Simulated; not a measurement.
# GdBaFe2O5, PBE: a self-consistent calculation at fixed positions

Program: an electronic-structure code (development build), plane waves with its own PAW datasets. The cell is a known structure type with other elements put in, at an estimated volume. It was generated, and needn't be a real material.

## Input

Lengths are in Å, energies in eV and positions fractional. Keys for the starting density, mixing and convergence are left out.

```yaml
crystal:
  lattice:
    - [3.945681, 0.0, 0.0]
    - [0.0, 3.941077, 0.0]
    - [0.0, 0.0, 7.60114]
  atoms:
    - { symbol: Gd, position: [0.0, 0.0, 0.5] }
    - { symbol: Ba, position: [0.0, 0.0, 0.0] }
    - { symbol: Fe, position: [0.5, 0.5, 0.2634] }
    - { symbol: Fe, position: [0.5, 0.5, 0.7366] }
    - { symbol: O, position: [0.5, 0.5, 0.0] }
    - { symbol: O, position: [0.5, 0.0, 0.3153] }
    - { symbol: O, position: [0.5, 0.0, 0.6847] }
    - { symbol: O, position: [0.0, 0.5, 0.3121] }
    - { symbol: O, position: [0.0, 0.5, 0.6879] }
kpoints:
  mp_grid: { grid: [5, 5, 3], shift: [0.0, 0.5, 0.0] }
magnetization:
  spin_polarized: false
scf:
  occupations: { method: cold, width: 0.1164 }
  lower_state_search: "off"
hamiltonian:
  pseudopotentials: { kind: paw }
  xc: pbe
basis:
  ecutwfc: 420
```

## Result

- Free energy: -27077.5172 eV per cell, -3008.6130 eV per atom (its zero depends on the PAW datasets)
- Energy extrapolated to zero smearing: -27077.5192 eV per cell
- Valence electrons: 90
- k-points at the start of the run: 18
- Spin: not polarised

Electrons near each atom are the smooth valence density's integral over a sphere (radii in Å: Gd 1.40, Ba 1.40, Fe 1.40, O 0.95). The spheres may overlap, only waves up to 11 Å⁻¹ are summed, and the values aren't ionic charges.

| Atom | Electrons |
|---|---|
| Gd 1 | 15.87 |
| Ba 2 | 7.38 |
| Fe 3 | 16.01 |
| Fe 4 | 16.01 |
| O 5 | 5.62 |
| O 6 | 5.64 |
| O 7 | 5.64 |
| O 8 | 5.64 |
| O 9 | 5.64 |

Long-wave Fourier components of the smooth valence density, as its integral over the cell times exp(-iG·r), in electrons:

| h k l | d, Å | Re | Im |
|---|---|---|---|
| 0 0 1 | 7.601 | -13.7 | 0.00 |
| 1 0 0 | 3.946 | -13.0 | 0.00 |
| 0 1 0 | 3.941 | -13.0 | 0.00 |
| 0 0 2 | 3.801 | -16.6 | 0.00 |
| 1 0 1 | 3.502 | -10.1 | 0.00 |
| 1 0 -1 | 3.502 | -10.1 | 0.00 |
| 0 1 1 | 3.499 | -10.5 | 0.00 |
| 0 1 -1 | 3.499 | -10.5 | 0.00 |
| 1 1 0 | 2.788 | 21.8 | 0.00 |
| 1 -1 0 | 2.788 | 21.8 | 0.00 |
| 1 0 2 | 2.737 | 29.3 | 0.00 |
| 1 0 -2 | 2.737 | 29.3 | 0.00 |
| 0 1 2 | 2.736 | 29.8 | 0.00 |
| 0 1 -2 | 2.736 | 29.8 | 0.00 |

This state isn't known to be the ground state.
